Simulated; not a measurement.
# B2O6V2, a composed functional: a self-consistent calculation at fixed positions

Program: an electronic-structure code (development build), plane waves with its own PAW datasets. The cell is strained, with displaced atoms. It was generated, and needn't be a real material.

## Input

Lengths are in Å, energies in eV and positions fractional. Keys for the starting density, mixing and convergence are left out.

```yaml
crystal:
  lattice:
    - [2.335138, 4.0901, -0.097818]
    - [-2.356303, 4.102319, -0.112516]
    - [0.022397, -2.857563, 4.793034]
  atoms:
    - { symbol: B, position: [0.252276, 0.263753, 0.736154] }
    - { symbol: B, position: [0.735235, 0.754834, 0.229828] }
    - { symbol: O, position: [0.926077, 0.266095, 0.752605] }
    - { symbol: O, position: [0.560219, 0.953762, 0.763107] }
    - { symbol: O, position: [0.260724, 0.54508, 0.749854] }
    - { symbol: O, position: [0.067923, 0.702901, 0.224881] }
    - { symbol: O, position: [0.468668, 0.023122, 0.255424] }
    - { symbol: O, position: [0.763951, 0.484111, 0.292788] }
    - { symbol: V, position: [0.987279, 0.017918, 0.007876] }
    - { symbol: V, position: [0.509193, 0.475513, 0.477713] }
kpoints:
  mp_grid: { grid: [5, 5, 4], shift: [0.0, 0.5, 0.0] }
magnetization:
  spin_polarized: false
scf:
  occupations: { method: gaussian, width: 0.0596 }
  lower_state_search: "off"
hamiltonian:
  pseudopotentials: { kind: paw }
  xc: { exchange: { rpw86: 0.48, slater: 0.52 }, correlation: vwn5 }
basis:
  ecutwfc: 420
```

## Result

- Free energy: -9539.4774 eV per cell, -953.9477 eV per atom (its zero depends on the PAW datasets)
- Energy extrapolated to zero smearing: -9539.4642 eV per cell
- Valence electrons: 68
- k-points at the start of the run: 51
- Spin: not polarised

Electrons near each atom are the smooth valence density's integral over a sphere (radii in Å: B 1.15, O 0.95, V 1.40). The spheres may overlap, only waves up to 11 Å⁻¹ are summed, and the values aren't ionic charges.

| Atom | Electrons |
|---|---|
| B 1 | 4.62 |
| B 2 | 5.39 |
| O 3 | 5.76 |
| O 4 | 5.84 |
| O 5 | 5.93 |
| O 6 | 5.83 |
| O 7 | 6.04 |
| O 8 | 5.89 |
| V 9 | 12.50 |
| V 10 | 12.79 |

Long-wave Fourier components of the smooth valence density, as the integral over the cell of the density times exp(-iG·r), in electrons:

| h k l | d, Å | Re | Im |
|---|---|---|---|
| 0 0 1 | 4.718 | -0.08 | -1.70 |
| 1 1 -1 | 3.987 | 0.77 | -0.21 |
| 0 1 0 | 3.887 | -2.08 | -1.07 |
| 1 0 0 | 3.883 | -0.61 | 2.41 |
| 0 1 -1 | 3.583 | 11.2 | 0.20 |
| 1 0 -1 | 3.554 | 13.0 | -1.35 |
| 1 1 0 | 3.465 | 9.62 | 0.84 |
| 1 1 -2 | 2.749 | 18.6 | -0.80 |
| 1 0 1 | 2.641 | 19.5 | -0.49 |
| 0 1 1 | 2.632 | 22.1 | 2.35 |
| 1 2 -1 | 2.363 | 6.20 | 0.29 |
| 0 1 -2 | 2.361 | -0.24 | 0.57 |
| 0 0 2 | 2.359 | -9.71 | 2.65 |
| 2 1 -1 | 2.353 | 5.05 | -0.09 |

This state isn't known to be the ground state.
